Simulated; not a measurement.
# NiO2Cu2, a composed functional: a self-consistent calculation at fixed positions

Program: an electronic-structure code (development build), plane waves with its own PAW datasets. The cell is a known structure type with other elements put in, at an estimated volume. It was generated, and needn't be a real material.

## Input

Lengths are in Å, energies in eV and positions fractional. Keys for the starting density, mixing and convergence are left out.

```yaml
crystal:
  lattice:
    - [0.0, 2.729835, 0.0]
    - [2.364128, -1.364918, 0.0]
    - [-0.788036, 1.364918, -7.520697]
  atoms:
    - { symbol: Ni, position: [0.0, 0.0, 0.0] }
    - { symbol: O, position: [0.3894, 0.6521, 0.8733] }
    - { symbol: O, position: [0.6106, 0.3479, 0.1267] }
    - { symbol: Cu, position: [0.7911, 0.22333, 0.64113] }
    - { symbol: Cu, position: [0.2089, 0.77667, 0.35887] }
kpoints:
  mp_grid: { grid: [5, 5, 1], shift: [0, 0, 0] }
magnetization:
  spin_polarized: false
scf:
  occupations: { method: fermi_dirac, width: 0.0475 }
hamiltonian:
  pseudopotentials: { kind: paw }
  xc:
    exchange: hjs_pbesol
    correlation: pbesol
    exx: { coeff: 0.288, omega: 0.165 }
basis:
  ecutwfc: 420
```

## Result

The hybrid ran on the mesh above. Its free energy and density were then corrected to a 8×8×3 mesh, by adding the change that a PBEsol run showed between the two meshes.

- Free energy: -20135.8870 eV per cell, -4027.1774 eV per atom (its zero depends on the PAW datasets)
- Valence electrons: 68
- k-points at the start of the run: 13
- Spin: not polarised

Electrons near each atom are the smooth valence density's integral over a sphere (radii in Å: Ni 1.38, O 0.95, Cu 1.40). The spheres may overlap, only waves up to 11 Å⁻¹ are summed, and the values aren't ionic charges.

| Atom | Electrons |
|---|---|
| Ni 1 | 19.78 |
| O 2 | 5.78 |
| O 3 | 5.78 |
| Cu 4 | 18.50 |
| Cu 5 | 18.50 |

Long-wave Fourier components of the smooth valence density, as its integral over the cell times exp(-iG·r), in electrons:

| h k l | d, Å | Re | Im |
|---|---|---|---|
| 0 0 1 | 7.521 | 2.09 | 0.00 |
| 0 0 2 | 3.760 | 8.25 | 0.00 |
| 0 0 3 | 2.507 | 30.2 | 0.00 |
| 0 1 0 | 2.351 | 11.8 | 0.00 |
| 1 0 0 | 2.351 | 12.7 | 0.00 |
| 1 -1 1 | 2.351 | 12.7 | 0.00 |
| 0 1 -1 | 2.314 | -9.21 | 0.00 |
| 1 0 1 | 2.314 | -12.1 | 0.00 |
| 1 -1 0 | 2.314 | -12.1 | 0.00 |
| 0 1 1 | 2.180 | 20.6 | 0.00 |
| 1 0 -1 | 2.180 | 18.8 | 0.00 |
| 1 -1 2 | 2.180 | 18.9 | 0.00 |
| 0 1 -2 | 2.094 | 38.3 | 0.00 |
| 1 -1 -1 | 2.094 | 36.4 | 0.00 |

This state isn't known to be the ground state.
